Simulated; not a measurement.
# Lu2Cd2Cu2S6, r2SCAN: a self-consistent calculation at fixed positions

Program: an electronic-structure code (development build), plane waves with its own PAW datasets. The cell is a known structure type with other elements put in, at an estimated volume. It was generated, and needn't be a real material.

## Input

Lengths are in Å, energies in eV and positions fractional. Keys for the starting density, mixing and convergence are left out.

```yaml
crystal:
  lattice:
    - [3.889714, 0.0, 0.0]
    - [1.944857, -6.420516, 0.0]
    - [0.0, 0.0, -10.00224]
  atoms:
    - { symbol: Lu, position: [0.0, 0.0, 0.0] }
    - { symbol: Lu, position: [0.0, 0.0, 0.5] }
    - { symbol: Cd, position: [0.74764, 0.50472, 0.75] }
    - { symbol: Cd, position: [0.25236, 0.49528, 0.25] }
    - { symbol: Cu, position: [0.47116, 0.05768, 0.75] }
    - { symbol: Cu, position: [0.52884, 0.94232, 0.25] }
    - { symbol: S, position: [0.3642, 0.2716, 0.9342] }
    - { symbol: S, position: [0.6358, 0.7284, 0.4342] }
    - { symbol: S, position: [0.6358, 0.7284, 0.0658] }
    - { symbol: S, position: [0.3642, 0.2716, 0.5658] }
    - { symbol: S, position: [0.0755, 0.849, 0.75] }
    - { symbol: S, position: [0.9245, 0.151, 0.25] }
kpoints:
  mp_grid: { grid: [5, 3, 2], shift: [0.5, 0.0, 0.5] }
magnetization:
  spin_polarized: false
scf:
  occupations: { method: fermi_dirac }
  lower_state_search: "off"
hamiltonian:
  pseudopotentials: { kind: paw }
  xc: r2scan
basis:
  ecutwfc: 500
```

## Result

- Free energy: -64734.7021 eV per cell, -5394.5585 eV per atom (its zero depends on the PAW datasets)
- Energy extrapolated to zero smearing: -64734.6916 eV per cell
- Valence electrons: 164
- k-points at the start of the run: 8
- Spin: not polarised

Electrons near each atom are the smooth valence density's integral over a sphere (radii in Å: Lu 1.40, Cd 1.40, Cu 1.40, S 1.32). The spheres may overlap, only waves up to 11 Å⁻¹ are summed, and the values aren't ionic charges.

| Atom | Electrons |
|---|---|
| Lu 1 | 22.91 |
| Lu 2 | 22.91 |
| Cd 3 | 18.32 |
| Cd 4 | 18.32 |
| Cu 5 | 18.83 |
| Cu 6 | 18.83 |
| S 7 | 5.38 |
| S 8 | 5.38 |
| S 9 | 5.38 |
| S 10 | 5.38 |
| S 11 | 5.47 |
| S 12 | 5.47 |

Long-wave Fourier components of the smooth valence density, as its integral over the cell times exp(-iG·r), in electrons:

| h k l | d, Å | Re | Im |
|---|---|---|---|
| 0 1 0 | 6.420 | 45.4 | 0.00 |
| 0 1 1 | 5.403 | 11.1 | 0.00 |
| 0 1 -1 | 5.403 | -11.1 | 0.00 |
| 0 0 2 | 5.001 | -22.1 | 0.00 |
| 0 1 2 | 3.945 | 34.2 | 0.00 |
| 0 1 -2 | 3.945 | 34.2 | 0.00 |
| 1 0 0 | 3.723 | 3.48 | 0.00 |
| 1 1 0 | 3.723 | 3.48 | 0.00 |
| 1 0 1 | 3.489 | -16.5 | 0.00 |
| 1 0 -1 | 3.489 | 16.5 | 0.00 |
| 1 1 1 | 3.489 | 16.5 | 0.00 |
| 1 1 -1 | 3.489 | -16.5 | 0.00 |
| 0 2 0 | 3.210 | 72.7 | 0.00 |
| 0 2 1 | 3.057 | 14.8 | 0.00 |

This state isn't known to be the ground state.
